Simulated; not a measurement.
# AgNFe3, a composed functional: a self-consistent calculation at fixed positions

Program: an electronic-structure code (development build), plane waves with its own PAW datasets. The cell is a known structure type with other elements put in, then strained and with its atoms displaced. It was generated, and needn't be a real material.

## Input

Lengths are in Å, energies in eV and positions fractional. Keys for the starting density, mixing and convergence are left out.

```yaml
crystal:
  lattice:
    - [4.038613, -0.050834, 0.001627]
    - [-0.050834, 3.833253, 0.093341]
    - [0.001627, 0.093341, 3.900123]
  atoms:
    - { symbol: Ag, position: [0.998101, 0.988361, 0.997715] }
    - { symbol: "N", position: [0.496433, 0.504798, 0.499644] }
    - { symbol: Fe, position: [0.004439, 0.492981, 0.507113], spin: 4.0 }
    - { symbol: Fe, position: [0.499977, 0.995834, 0.503457], spin: 4.0 }
    - { symbol: Fe, position: [0.505669, 0.506638, 0.008758], spin: 4.0 }
kpoints:
  mp_grid: { grid: [3, 3, 3], shift: [0, 0, 0] }
magnetization:
  spin_polarized: true
scf:
  occupations: { method: cold, width: 0.0134 }
hamiltonian:
  pseudopotentials: { kind: paw }
  xc: { exchange: pbe, correlation: pbe, exx: { coeff: 0.083 } }
basis:
  ecutwfc: 420
```

## Result

The hybrid ran on the mesh above. Its free energy and density were then corrected to a 5×5×5 mesh, by adding the change that a PBE run showed between the two meshes.

- Free energy: -21414.9144 eV per cell, -4282.9829 eV per atom (its zero depends on the PAW datasets)
- Valence electrons: 72
- k-points at the start of the run: 14
- Spin: collinear
- Total spin moment of the cell: about 8.0 μB

Electrons near each atom are the smooth valence density's integral over a sphere (radii in Å: Ag 1.40, N 1.02, Fe 1.40). The spheres may overlap, only waves up to 11 Å⁻¹ are summed, and the values aren't ionic charges. The spin moments are the program's own, from other spheres that don't overlap.

| Atom | Electrons | Spin moment, μB |
|---|---|---|
| Ag 1 | 18.27 | 0.01 |
| N 2 | 5.12 | 0.02 |
| Fe 3 | 15.77 | 2.63 |
| Fe 4 | 16.05 | 2.48 |
| Fe 5 | 15.95 | 2.54 |

Long-wave Fourier components of the smooth valence density, as its integral over the cell times exp(-iG·r), in electrons:

| h k l | d, Å | Re | Im |
|---|---|---|---|
| 1 0 0 | 4.038 | -2.06 | 0.19 |
| 0 0 1 | 3.897 | -2.05 | 0.35 |
| 0 1 0 | 3.829 | -2.06 | 1.50 |
| 1 -1 0 | 2.815 | 4.18 | 0.59 |
| 1 0 1 | 2.806 | 4.23 | 1.96 |
| 1 0 -1 | 2.801 | 4.16 | -0.12 |
| 0 1 1 | 2.800 | 4.14 | 1.97 |
| 1 1 0 | 2.743 | 3.95 | -0.32 |
| 0 1 -1 | 2.667 | 3.81 | 0.86 |
| 1 -1 -1 | 2.320 | 36.0 | -0.60 |
| 1 1 1 | 2.282 | 35.4 | -0.49 |
| 1 -1 1 | 2.246 | 34.9 | -2.58 |
| 1 1 -1 | 2.206 | 34.4 | 1.48 |
| 2 0 0 | 2.019 | 35.9 | -0.78 |

This state isn't known to be the ground state.
